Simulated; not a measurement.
# La4O5, a composed functional: a self-consistent calculation at fixed positions

Program: an electronic-structure code (development build), plane waves with its own PAW datasets. The system is an isolated atom, molecule or cluster in a periodic box.

## Input

Lengths are in Å, energies in eV and positions fractional. Keys for the starting density, mixing and convergence are left out.

```yaml
crystal:
  lattice:
    - [14.831084, 0.0, 0.0]
    - [0.0, 14.831084, 0.0]
    - [0.0, 0.0, 14.831084]
  atoms:
    - { symbol: La, position: [0.5, 0.369412082, 0.420264218] }
    - { symbol: O, position: [0.369412082, 0.369412082, 0.5] }
    - { symbol: O, position: [0.630587918, 0.369412082, 0.5] }
    - { symbol: La, position: [0.369412082, 0.5, 0.579735782] }
    - { symbol: La, position: [0.5, 0.630587918, 0.420264218] }
    - { symbol: O, position: [0.369412082, 0.630587918, 0.5] }
    - { symbol: O, position: [0.5, 0.5, 0.5] }
    - { symbol: La, position: [0.630587918, 0.5, 0.579735782] }
    - { symbol: O, position: [0.630587918, 0.630587918, 0.5] }
kpoints:
  mp_grid: { grid: [1, 1, 1], shift: [0, 0, 0] }
magnetization:
  spin_polarized: false
scf:
  occupations: { method: gaussian, width: 0.0325 }
hamiltonian:
  pseudopotentials: { kind: paw }
  xc: { exchange: pbesol, correlation: pbesol, exx: { coeff: 0.379 } }
basis:
  ecutwfc: 420
```

## Result

- Free energy: -27641.0765 eV per cell, -3071.2307 eV per atom (its zero depends on the PAW datasets)
- Valence electrons: 74
- k-points at the start of the run: 1
- Spin: not polarised

Electrons near each atom are the smooth valence density's integral over a sphere (radii in Å: La 1.40, O 0.95). The spheres may overlap, only waves up to 11 Å⁻¹ are summed, and the values aren't ionic charges.

| Atom | Electrons |
|---|---|
| La 1 | 8.27 |
| O 2 | 5.64 |
| O 3 | 5.64 |
| La 4 | 8.27 |
| La 5 | 8.27 |
| O 6 | 5.64 |
| O 7 | 5.83 |
| La 8 | 8.27 |
| O 9 | 5.64 |

Long-wave Fourier components of the smooth valence density, as its integral over the cell times exp(-iG·r), in electrons:

| h k l | d, Å | Re | Im |
|---|---|---|---|
| 0 0 1 | 14.831 | -66.8 | 0.00 |
| 0 1 0 | 14.831 | -57.3 | 0.00 |
| 1 0 0 | 14.831 | -57.3 | 0.00 |
| 0 1 1 | 10.487 | 51.4 | -2.63 |
| 0 1 -1 | 10.487 | 51.4 | 2.63 |
| 1 0 1 | 10.487 | 51.4 | 2.63 |
| 1 0 -1 | 10.487 | 51.4 | -2.63 |
| 1 1 0 | 10.487 | 44.1 | 0.00 |
| 1 -1 0 | 10.487 | 44.1 | 0.00 |
| 1 1 1 | 8.563 | -39.5 | 0.00 |
| 1 1 -1 | 8.563 | -39.5 | 0.00 |
| 1 -1 1 | 8.563 | -39.5 | 0.00 |
| 1 -1 -1 | 8.563 | -39.5 | 0.00 |
| 0 0 2 | 7.415 | 49.6 | 0.00 |

This state isn't known to be the ground state.
